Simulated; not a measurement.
# Sr2S2Cu2Te2, PBE +U: a self-consistent calculation at fixed positions

Program: an electronic-structure code (development build), plane waves with its own PAW datasets. The cell is a known structure type with other elements put in, then strained and with its atoms displaced. It was generated, and needn't be a real material.

## Input

Lengths are in Å, energies in eV and positions fractional. Keys for the starting density, mixing and convergence are left out.

```yaml
crystal:
  lattice:
    - [4.237239, -0.149544, -0.056028]
    - [-0.149544, 4.314692, 0.000249]
    - [-0.122635, 0.000545, 9.403333]
  atoms:
    - { symbol: Sr, position: [0.236406, 0.241936, 0.171729] }
    - { symbol: Sr, position: [0.750263, 0.738731, 0.822905] }
    - { symbol: S, position: [0.243085, 0.255859, 0.656859] }
    - { symbol: S, position: [0.764206, 0.723739, 0.333487] }
    - { symbol: Cu, position: [0.254228, 0.756944, 0.007469] }
    - { symbol: Cu, position: [0.745487, 0.256534, 0.999328] }
    - { symbol: Te, position: [0.257614, 0.742031, 0.495859] }
    - { symbol: Te, position: [0.766433, 0.250856, 0.496623] }
kpoints:
  mp_grid: { grid: [4, 4, 2], shift: [0.0, 0.0, 0.5] }
magnetization:
  spin_polarized: true
  magnetic_field: 14.09
scf:
  occupations: { method: fermi_dirac }
hamiltonian:
  pseudopotentials: { kind: paw }
  xc: pbe
  hubbard:
    projectors: all-electron-ortho-atomic
    sites: [{ species: Cu, l: d, u: 6.93, j: 0.52 }]
basis:
  ecutwfc: 420
```

## Result

- Free energy: -36097.4448 eV per cell, -4512.1806 eV per atom (its zero depends on the PAW datasets)
- Energy extrapolated to zero smearing: -36097.3606 eV per cell
- Valence electrons: 102
- k-points at the start of the run: 16
- Spin: collinear, with every site's spin moment under 0.01 μB

Electrons near each atom are the smooth valence density's integral over a sphere (radii in Å: Sr 1.40, S 1.32, Cu 1.40, Te 1.40). The spheres may overlap, only waves up to 11 Å⁻¹ are summed, and the values aren't ionic charges.

| Atom | Electrons |
|---|---|
| Sr 1 | 8.22 |
| Sr 2 | 8.16 |
| S 3 | 5.46 |
| S 4 | 5.45 |
| Cu 5 | 18.53 |
| Cu 6 | 18.53 |
| Te 7 | 14.21 |
| Te 8 | 14.22 |

Long-wave Fourier components of the smooth valence density, as its integral over the cell times exp(-iG·r), in electrons:

| h k l | d, Å | Re | Im |
|---|---|---|---|
| 0 0 1 | 9.401 | 9.40 | -1.54 |
| 0 0 2 | 4.700 | 46.9 | -0.77 |
| 0 1 0 | 4.307 | -1.58 | -0.07 |
| 1 0 0 | 4.228 | 0.86 | -0.05 |
| 0 1 -1 | 3.917 | 4.48 | 0.27 |
| 0 1 1 | 3.913 | -2.47 | -0.23 |
| 1 0 -1 | 3.895 | 3.68 | 0.69 |
| 1 0 1 | 3.819 | -6.61 | -0.49 |
| 1 0 -2 | 3.186 | 13.8 | -0.38 |
| 0 1 -2 | 3.177 | 11.4 | 0.24 |
| 0 1 2 | 3.173 | -11.7 | -1.50 |
| 0 0 3 | 3.134 | 6.38 | -3.23 |
| 1 -1 0 | 3.128 | -33.7 | -0.06 |
| 1 0 2 | 3.103 | -14.8 | -0.69 |

This state isn't known to be the ground state.
